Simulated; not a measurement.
# F6NaBiCs2, RPBE: a self-consistent calculation at fixed positions

Program: an electronic-structure code (development build), plane waves with its own PAW datasets. The cell is a known structure type with other elements put in, at an estimated volume, with no exact symmetry. It was generated, and needn't be a real material.

## Input

Lengths are in Å, energies in eV and positions fractional. Keys for the starting density, mixing and convergence are left out.

```yaml
crystal:
  lattice:
    - [-0.0348433, 4.58852573, 4.68018863]
    - [4.67764826, -0.09071643, 4.73606176]
    - [4.59477245, 4.56152406, -0.00784163]
  atoms:
    - { symbol: F, position: [0.767956, 0.225562, 0.249637] }
    - { symbol: F, position: [0.235758, 0.747065, 0.249435] }
    - { symbol: F, position: [0.24516, 0.756236, 0.758077] }
    - { symbol: F, position: [0.757366, 0.236132, 0.749999] }
    - { symbol: F, position: [0.223692, 0.250904, 0.768346] }
    - { symbol: F, position: [0.765311, 0.770335, 0.225173] }
    - { symbol: Na, position: [0.501693, 0.500186, 0.501502] }
    - { symbol: Bi, position: [0.006161, 0.001781, 0.995082] }
    - { symbol: Cs, position: [0.249218, 0.250458, 0.256998] }
    - { symbol: Cs, position: [0.751026, 0.753812, 0.749895] }
kpoints:
  mp_grid: { grid: [4, 4, 4], shift: [0.5, 0.0, 0.0] }
magnetization:
  spin_polarized: false
scf:
  occupations: { method: fermi_dirac }
  lower_state_search: "off"
hamiltonian:
  pseudopotentials: { kind: paw }
  xc: rpbe
basis:
  ecutwfc: 420
```

## Result

- Free energy: -30134.3554 eV per cell, -3013.4355 eV per atom (its zero depends on the PAW datasets)
- Energy extrapolated to zero smearing: -30134.3554 eV per cell
- Valence electrons: 84
- k-points at the start of the run: 32
- Spin: not polarised

Electrons near each atom are the smooth valence density's integral over a sphere (radii in Å: F 0.96, Na 1.40, Bi 1.40, Cs 1.40). The spheres may overlap, only waves up to 11 Å⁻¹ are summed, and the values aren't ionic charges.

| Atom | Electrons |
|---|---|
| F 1 | 6.71 |
| F 2 | 6.70 |
| F 3 | 6.71 |
| F 4 | 6.70 |
| F 5 | 6.71 |
| F 6 | 6.71 |
| Na 7 | 8.25 |
| Bi 8 | 12.70 |
| Cs 9 | 6.71 |
| Cs 10 | 6.71 |

Long-wave Fourier components of the smooth valence density, as its integral over the cell times exp(-iG·r), in electrons:

| h k l | d, Å | Re | Im |
|---|---|---|---|
| 0 1 0 | 5.471 | 6.48 | -0.08 |
| 1 0 0 | 5.385 | 7.40 | -0.32 |
| 0 0 1 | 5.342 | 5.61 | 0.48 |
| 1 1 1 | 5.330 | 5.67 | -0.01 |
| 1 1 0 | 4.712 | 20.7 | 1.11 |
| 0 1 1 | 4.652 | 20.5 | 0.20 |
| 1 0 1 | 4.619 | 20.4 | -0.43 |
| 1 2 1 | 3.327 | 11.3 | 1.08 |
| 0 1 -1 | 3.321 | 11.3 | 1.10 |
| 1 -1 0 | 3.320 | 11.3 | 2.47 |
| 1 0 -1 | 3.294 | 11.4 | -0.19 |
| 2 1 1 | 3.276 | 11.2 | -2.94 |
| 1 1 2 | 3.237 | 10.7 | -0.93 |
| 1 2 0 | 2.858 | -0.59 | -0.01 |

This state isn't known to be the ground state.
